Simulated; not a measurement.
# Se4SnHgCu2, PBEsol: a self-consistent calculation at fixed positions

Program: an electronic-structure code (development build), plane waves with its own PAW datasets. The cell is a known structure type with other elements put in, at an estimated volume. It was generated, and needn't be a real material.

## Input

Lengths are in Å, energies in eV and positions fractional. Keys for the starting density, mixing and convergence are left out.

```yaml
crystal:
  lattice:
    - [0.0, 5.903357, 0.0]
    - [5.903357, 0.0, 0.0]
    - [2.951678, 2.951678, -5.770034]
  atoms:
    - { symbol: Se, position: [0.39975, 0.39975, 0.7247] }
    - { symbol: Se, position: [0.60025, 0.12445, 0.2753] }
    - { symbol: Se, position: [0.87555, 0.87555, 0.7247] }
    - { symbol: Se, position: [0.12445, 0.60025, 0.2753] }
    - { symbol: Sn, position: [0.5, 0.5, 0.0] }
    - { symbol: Hg, position: [0.0, 0.0, 0.0] }
    - { symbol: Cu, position: [0.75, 0.25, 0.5] }
    - { symbol: Cu, position: [0.25, 0.75, 0.5] }
kpoints:
  mp_grid: { grid: [4, 4, 3], shift: [0.0, 0.0, 0.0] }
magnetization:
  spin_polarized: false
scf:
  occupations: { method: fermi_dirac, width: 0.0117 }
  lower_state_search: "off"
hamiltonian:
  pseudopotentials: { kind: paw }
  xc: pbesol
basis:
  ecutwfc: 420
```

## Result

- Free energy: -54493.9914 eV per cell, -6811.7489 eV per atom (its zero depends on the PAW datasets)
- Energy extrapolated to zero smearing: -54493.9909 eV per cell
- Valence electrons: 136
- k-points at the start of the run: 17
- Spin: not polarised

Electrons near each atom are the smooth valence density's integral over a sphere (radii in Å: Se 1.40, Sn 1.40, Hg 1.40, Cu 1.40). The spheres may overlap, only waves up to 11 Å⁻¹ are summed, and the values aren't ionic charges.

| Atom | Electrons |
|---|---|
| Se 1 | 15.08 |
| Se 2 | 15.08 |
| Se 3 | 15.08 |
| Se 4 | 15.08 |
| Sn 5 | 12.32 |
| Hg 6 | 18.52 |
| Cu 7 | 18.55 |
| Cu 8 | 18.55 |

Long-wave Fourier components of the smooth valence density, as its integral over the cell times exp(-iG·r), in electrons:

| h k l | d, Å | Re | Im |
|---|---|---|---|
| 0 0 1 | 5.770 | -15.0 | 0.00 |
| 0 1 0 | 5.256 | 2.87 | 0.00 |
| 0 1 1 | 5.256 | 2.87 | 0.00 |
| 1 0 0 | 5.256 | 2.87 | 0.00 |
| 1 0 1 | 5.256 | 2.87 | 0.00 |
| 1 1 1 | 4.174 | -7.00 | 0.00 |
| 1 -1 0 | 4.174 | -6.99 | 0.00 |
| 1 1 0 | 3.382 | 53.1 | 45.8 |
| 1 -1 1 | 3.382 | 53.1 | 45.8 |
| 1 -1 -1 | 3.382 | 53.1 | -45.8 |
| 1 1 2 | 3.382 | 53.1 | -45.8 |
| 0 1 2 | 3.223 | 7.63 | 0.00 |
| 0 1 -1 | 3.223 | 7.63 | 0.00 |
| 1 0 2 | 3.223 | 7.63 | 0.00 |

This state isn't known to be the ground state.
